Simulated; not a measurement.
# Os4Te8, r2SCAN: a self-consistent calculation at fixed positions

Program: an electronic-structure code (development build), plane waves with its own PAW datasets. The cell matches entry 5910143 of the Crystallography Open Database, at 1.008 times its volume per atom.

## Input

Lengths are in Å, energies in eV and positions fractional. Keys for the starting density, mixing and convergence are left out.

```yaml
crystal:
  lattice:
    - [6.37692851, 0.0, 0.0]
    - [0.0, 6.37692851, 0.0]
    - [0.0, 0.0, 6.37692851]
  atoms:
    - { symbol: Os, position: [0.0, 0.0, 0.0] }
    - { symbol: Os, position: [0.5, 0.0, 0.5] }
    - { symbol: Os, position: [0.5, 0.5, 0.0] }
    - { symbol: Os, position: [0.0, 0.5, 0.5] }
    - { symbol: Te, position: [0.384, 0.384, 0.384] }
    - { symbol: Te, position: [0.116, 0.616, 0.884] }
    - { symbol: Te, position: [0.884, 0.116, 0.616] }
    - { symbol: Te, position: [0.616, 0.884, 0.116] }
    - { symbol: Te, position: [0.616, 0.616, 0.616] }
    - { symbol: Te, position: [0.884, 0.384, 0.116] }
    - { symbol: Te, position: [0.116, 0.884, 0.384] }
    - { symbol: Te, position: [0.384, 0.116, 0.884] }
kpoints:
  mp_grid: { grid: [3, 3, 3], shift: [0.0, 0.0, 0.0] }
magnetization:
  spin_polarized: false
scf:
  occupations: { method: fermi_dirac, width: 0.1263 }
  lower_state_search: "off"
hamiltonian:
  pseudopotentials: { kind: paw }
  xc: r2scan
basis:
  ecutwfc: 500
```

## Result

- Free energy: -101549.3000 eV per cell, -8462.4417 eV per atom (its zero depends on the PAW datasets)
- Energy extrapolated to zero smearing: -101549.2961 eV per cell
- Valence electrons: 192
- k-points at the start of the run: 4
- Spin: not polarised

Electrons near each atom are the smooth valence density's integral over a sphere (radii in Å: Os 1.40, Te 1.40). The spheres may overlap, only waves up to 11 Å⁻¹ are summed, and the values aren't ionic charges.

| Atom | Electrons |
|---|---|
| Os 1 | 15.03 |
| Os 2 | 15.03 |
| Os 3 | 15.03 |
| Os 4 | 15.03 |
| Te 5 | 14.35 |
| Te 6 | 14.35 |
| Te 7 | 14.35 |
| Te 8 | 14.35 |
| Te 9 | 14.35 |
| Te 10 | 14.35 |
| Te 11 | 14.35 |
| Te 12 | 14.35 |

Long-wave Fourier components of the smooth valence density, as its integral over the cell times exp(-iG·r), in electrons:

| h k l | d, Å | Re | Im |
|---|---|---|---|
| 1 1 1 | 3.682 | 7.61 | 0.00 |
| 1 1 -1 | 3.682 | 7.61 | 0.00 |
| 1 -1 1 | 3.682 | 7.61 | 0.00 |
| 1 -1 -1 | 3.682 | 7.61 | 0.00 |
| 0 0 2 | 3.188 | 47.9 | 0.00 |
| 0 2 0 | 3.188 | 47.9 | 0.00 |
| 2 0 0 | 3.188 | 47.9 | 0.00 |
| 0 2 1 | 2.852 | 47.2 | 0.00 |
| 0 2 -1 | 2.852 | -47.2 | 0.00 |
| 1 0 2 | 2.852 | 47.2 | 0.00 |
| 1 0 -2 | 2.852 | -47.2 | 0.00 |
| 2 1 0 | 2.852 | 47.2 | 0.00 |
| 2 -1 0 | 2.852 | -47.2 | 0.00 |
| 1 1 2 | 2.603 | -32.4 | 0.00 |

This state isn't known to be the ground state.
